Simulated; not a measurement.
# Sn2Lu2Ag2, r2SCAN: a self-consistent calculation at fixed positions

Program: an electronic-structure code (development build), plane waves with its own PAW datasets. The cell is a slab in vacuum. It was generated, and needn't be a real material.

## Input

Lengths are in Å, energies in eV and positions fractional. Keys for the starting density, mixing and convergence are left out.

```yaml
crystal:
  lattice:
    - [4.711708, 0.0, 0.0]
    - [0.387481, -7.212989, 0.0]
    - [0.0, 0.0, 19.63847483]
  atoms:
    - { symbol: Sn, position: [0.845817, 0.330378, 0.56717617] }
    - { symbol: Sn, position: [0.421176, 0.805488, 0.49857889] }
    - { symbol: Lu, position: [0.914319, 0.022134, 0.43745264] }
    - { symbol: Lu, position: [0.973183, 0.481121, 0.43282384] }
    - { symbol: Ag, position: [0.896136, 0.770194, 0.5653111] }
    - { symbol: Ag, position: [0.402663, 0.200939, 0.49029717] }
kpoints:
  mp_grid: { grid: [4, 3, 1], shift: [0.0, 0.5, 0.0] }
magnetization:
  spin_polarized: false
scf:
  occupations: { method: fermi_dirac }
  lower_state_search: "off"
hamiltonian:
  pseudopotentials: { kind: paw }
  xc: r2scan
efield:
  axis: 3
  dipole_correction: true
  amplitude: 0.126
basis:
  ecutwfc: 500
```

## Result

- Free energy: -56768.9562 eV per cell, -9461.4927 eV per atom (its zero depends on the PAW datasets)
- Energy extrapolated to zero smearing: -56768.8451 eV per cell
- Valence electrons: 116
- k-points at the start of the run: 7
- Spin: not polarised

Electrons near each atom are the smooth valence density's integral over a sphere (radii in Å: Sn 1.40, Lu 1.40, Ag 1.40). The spheres may overlap, only waves up to 11 Å⁻¹ are summed, and the values aren't ionic charges.

| Atom | Electrons |
|---|---|
| Sn 1 | 12.15 |
| Sn 2 | 12.33 |
| Lu 3 | 22.78 |
| Lu 4 | 22.69 |
| Ag 5 | 18.03 |
| Ag 6 | 18.16 |

Long-wave Fourier components of the smooth valence density, as the integral over the cell of the density times exp(-iG·r), in electrons:

| h k l | d, Å | Re | Im |
|---|---|---|---|
| 0 0 1 | 19.639 | -108 | -7.68 |
| 0 0 2 | 9.819 | 85.2 | 13.9 |
| 0 1 0 | 7.213 | 5.74 | -4.51 |
| 0 1 1 | 6.771 | -12.0 | 3.07 |
| 0 1 -1 | 6.771 | -0.63 | 5.74 |
| 0 0 3 | 6.546 | -54.4 | -18.0 |
| 0 1 2 | 5.813 | 18.1 | -1.61 |
| 0 1 -2 | 5.813 | -2.65 | -6.73 |
| 0 0 4 | 4.910 | 22.2 | 19.4 |
| 0 1 3 | 4.848 | -22.7 | 0.44 |
| 0 1 -3 | 4.848 | 4.00 | 7.62 |
| 1 0 0 | 4.705 | 34.3 | 18.3 |
| 1 0 1 | 4.575 | -32.1 | -22.2 |
| 1 0 -1 | 4.575 | -26.7 | -8.90 |

This state isn't known to be the ground state.
